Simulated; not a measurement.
# S2GdK, r2SCANh: a self-consistent calculation at fixed positions

Program: an electronic-structure code (development build), plane waves with its own PAW datasets. The cell matches entry 2105801 of the Crystallography Open Database, at 0.990 times its volume per atom.

## Input

Lengths are in Å, energies in eV and positions fractional. Keys for the starting density, mixing and convergence are left out.

```yaml
crystal:
  lattice:
    - [2.028661, 3.513742, 0.0]
    - [-2.028661, 3.513742, 0.0]
    - [0.0, -2.342495, 7.274909]
  atoms:
    - { symbol: S, position: [0.23501, 0.23501, 0.70503] }
    - { symbol: S, position: [0.76499, 0.76499, 0.29497] }
    - { symbol: Gd, position: [0.5, 0.5, 0.5], spin: 7.0 }
    - { symbol: K, position: [0.0, 0.0, 0.0] }
kpoints:
  mp_grid: { grid: [3, 3, 2], shift: [0, 0, 0] }
magnetization:
  spin_polarized: true
scf:
  occupations: { method: fermi_dirac }
hamiltonian:
  pseudopotentials: { kind: paw }
  xc: r2scanh
basis:
  ecutwfc: 500
```

## Result

The hybrid ran on the mesh above. Its free energy and density were then corrected to a 5×5×3 mesh, by adding the change that an r2SCAN run showed between the two meshes.

- Free energy: -12707.9708 eV per cell, -3176.9927 eV per atom (its zero depends on the PAW datasets)
- Valence electrons: 39
- k-points at the start of the run: 8
- Spin: collinear
- Total spin moment of the cell: about 7.0 μB

Electrons near each atom are the smooth valence density's integral over a sphere (radii in Å: S 1.32, Gd 1.40, K 1.40). The spheres may overlap, only waves up to 11 Å⁻¹ are summed, and the values aren't ionic charges. The spin moments are the program's own, from other spheres that don't overlap.

| Atom | Electrons | Spin moment, μB |
|---|---|---|
| S 1 | 5.43 | -0.03 |
| S 2 | 5.43 | -0.03 |
| Gd 3 | 15.61 | 6.99 |
| K 4 | 7.85 | 0.00 |

Long-wave Fourier components of the smooth valence density, as its integral over the cell times exp(-iG·r), in electrons:

| h k l | d, Å | Re | Im |
|---|---|---|---|
| 0 0 1 | 7.275 | -11.0 | 0.00 |
| 0 0 2 | 3.638 | 11.8 | 0.00 |
| 1 0 0 | 3.469 | -5.21 | 0.00 |
| 0 1 0 | 3.469 | -5.21 | 0.00 |
| 1 1 -1 | 3.469 | -5.21 | 0.00 |
| 0 1 -1 | 3.345 | 10.5 | 0.00 |
| 1 0 -1 | 3.345 | 10.5 | 0.00 |
| 1 1 0 | 3.345 | 10.5 | 0.00 |
| 0 1 1 | 2.954 | 20.1 | 0.00 |
| 1 0 1 | 2.954 | 20.1 | 0.00 |
| 1 1 -2 | 2.954 | 20.1 | 0.00 |
| 0 1 -2 | 2.737 | -2.87 | 0.00 |
| 1 0 -2 | 2.737 | -2.87 | 0.00 |
| 1 1 1 | 2.737 | -2.87 | 0.00 |

This state isn't known to be the ground state.
